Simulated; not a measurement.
# Br8Lu2Fe2, a composed functional: a self-consistent calculation at fixed positions

Program: an electronic-structure code (development build), plane waves with its own PAW datasets. The cell is a known structure type with other elements put in, at an estimated volume. It was generated, and needn't be a real material.

## Input

Lengths are in Å, energies in eV and positions fractional. Keys for the starting density, mixing and convergence are left out.

```yaml
crystal:
  lattice:
    - [-4.612556, 4.612556, 4.072998]
    - [4.612556, -4.612556, 4.072998]
    - [4.612556, 4.612556, -4.072998]
  atoms:
    - { symbol: Br, position: [0.54, 0.35, 0.19] }
    - { symbol: Br, position: [0.1, 0.41, 0.31] }
    - { symbol: Br, position: [0.16, 0.35, 0.81] }
    - { symbol: Br, position: [0.1, 0.79, 0.69] }
    - { symbol: Br, position: [0.21, 0.9, 0.31] }
    - { symbol: Br, position: [0.65, 0.46, 0.81] }
    - { symbol: Br, position: [0.59, 0.9, 0.69] }
    - { symbol: Br, position: [0.65, 0.84, 0.19] }
    - { symbol: Lu, position: [0.0, 0.0, 0.0] }
    - { symbol: Lu, position: [0.75, 0.25, 0.5] }
    - { symbol: Fe, position: [0.5, 0.5, 0.0] }
    - { symbol: Fe, position: [0.25, 0.75, 0.5] }
kpoints:
  mp_grid: { grid: [3, 3, 3], shift: [0.5, 0.5, 0.5] }
magnetization:
  spin_polarized: false
scf:
  occupations: { method: fermi_dirac }
  lower_state_search: "off"
hamiltonian:
  pseudopotentials: { kind: paw }
  xc: { exchange: pbe, correlation: pbe }
basis:
  ecutwfc: 420
```

## Result

- Free energy: -60695.9651 eV per cell, -5057.9971 eV per atom (its zero depends on the PAW datasets)
- Energy extrapolated to zero smearing: -60695.6709 eV per cell
- Valence electrons: 138
- k-points at the start of the run: 6
- Spin: not polarised

Electrons near each atom are the smooth valence density's integral over a sphere (radii in Å: Br 1.40, Lu 1.40, Fe 1.40). The spheres may overlap, only waves up to 11 Å⁻¹ are summed, and the values aren't ionic charges.

| Atom | Electrons |
|---|---|
| Br 1 | 6.28 |
| Br 2 | 6.28 |
| Br 3 | 6.28 |
| Br 4 | 6.28 |
| Br 5 | 6.28 |
| Br 6 | 6.28 |
| Br 7 | 6.28 |
| Br 8 | 6.28 |
| Lu 9 | 22.57 |
| Lu 10 | 22.57 |
| Fe 11 | 16.71 |
| Fe 12 | 16.71 |

Long-wave Fourier components of the smooth valence density, as its integral over the cell times exp(-iG·r), in electrons:

| h k l | d, Å | Re | Im |
|---|---|---|---|
| 0 1 0 | 6.106 | 4.21 | -4.21 |
| 0 1 -1 | 6.106 | 4.21 | 4.21 |
| 1 0 0 | 6.106 | 4.21 | 4.21 |
| 1 0 -1 | 6.106 | 4.21 | -4.21 |
| 1 -1 1 | 4.613 | 73.3 | 0.00 |
| 1 -1 -1 | 4.613 | 73.3 | 0.00 |
| 0 1 1 | 3.680 | 0.97 | 0.97 |
| 0 1 -2 | 3.680 | 0.97 | -0.97 |
| 1 0 1 | 3.680 | 0.97 | -0.97 |
| 1 0 -2 | 3.680 | 0.97 | 0.97 |
| 1 -2 0 | 3.680 | 0.97 | -0.97 |
| 1 -2 1 | 3.680 | 0.97 | 0.97 |
| 2 -1 0 | 3.680 | 0.97 | -0.97 |
| 2 -1 -1 | 3.680 | 0.97 | 0.97 |

This state isn't known to be the ground state.
